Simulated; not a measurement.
# Cu2CaS2, PBE: a self-consistent calculation at fixed positions

Program: an electronic-structure code (development build), plane waves with its own PAW datasets. The cell matches entry 4001658 of the Crystallography Open Database, at 0.978 times its volume per atom.

## Input

Lengths are in Å, energies in eV and positions fractional. Keys for the starting density, mixing and convergence are left out.

```yaml
crystal:
  lattice:
    - [1.955097, 3.386326, 0.0]
    - [-1.955097, 3.386326, 0.0]
    - [0.0, 0.0, 6.473652]
  atoms:
    - { symbol: Cu, position: [0.3333, 0.3334, 0.37649] }
    - { symbol: Cu, position: [0.6667, 0.6666, 0.62351] }
    - { symbol: Ca, position: [0.0, 0.0, 0.0] }
    - { symbol: S, position: [0.3333, 0.3334, 0.7463] }
    - { symbol: S, position: [0.6667, 0.6666, 0.2537] }
kpoints:
  mp_grid: { grid: [5, 5, 3], shift: [0.0, 0.0, 0.5] }
magnetization:
  spin_polarized: false
scf:
  occupations: { method: gaussian, width: 0.1189 }
  lower_state_search: "off"
hamiltonian:
  pseudopotentials: { kind: paw }
  xc: pbe
basis:
  ecutwfc: 420
```

## Result

- Free energy: -16876.0041 eV per cell, -3375.2008 eV per atom (its zero depends on the PAW datasets)
- Energy extrapolated to zero smearing: -16876.0041 eV per cell
- Valence electrons: 60
- k-points at the start of the run: 24
- Spin: not polarised

Electrons near each atom are the smooth valence density's integral over a sphere (radii in Å: Cu 1.40, Ca 1.40, S 1.32). The spheres may overlap, only waves up to 11 Å⁻¹ are summed, and the values aren't ionic charges.

| Atom | Electrons |
|---|---|
| Cu 1 | 18.65 |
| Cu 2 | 18.65 |
| Ca 3 | 8.50 |
| S 4 | 5.52 |
| S 5 | 5.52 |

Long-wave Fourier components of the smooth valence density, as its integral over the cell times exp(-iG·r), in electrons:

| h k l | d, Å | Re | Im |
|---|---|---|---|
| 0 0 1 | 6.474 | -17.1 | 0.00 |
| 0 1 0 | 3.386 | -12.3 | 0.00 |
| 1 0 0 | 3.386 | -12.3 | 0.00 |
| 1 1 0 | 3.386 | -12.3 | 0.00 |
| 0 0 2 | 3.237 | 0.56 | 0.00 |
| 0 1 1 | 3.001 | 2.94 | 0.00 |
| 0 1 -1 | 3.001 | 29.1 | 0.00 |
| 1 0 1 | 3.001 | 2.92 | 0.00 |
| 1 0 -1 | 3.001 | 29.1 | 0.00 |
| 1 1 1 | 3.001 | 29.1 | 0.00 |
| 1 1 -1 | 3.001 | 2.92 | 0.00 |
| 0 1 2 | 2.340 | 27.7 | 0.00 |
| 0 1 -2 | 2.340 | -16.4 | 0.00 |
| 1 0 2 | 2.340 | 27.7 | 0.00 |

This state isn't known to be the ground state.
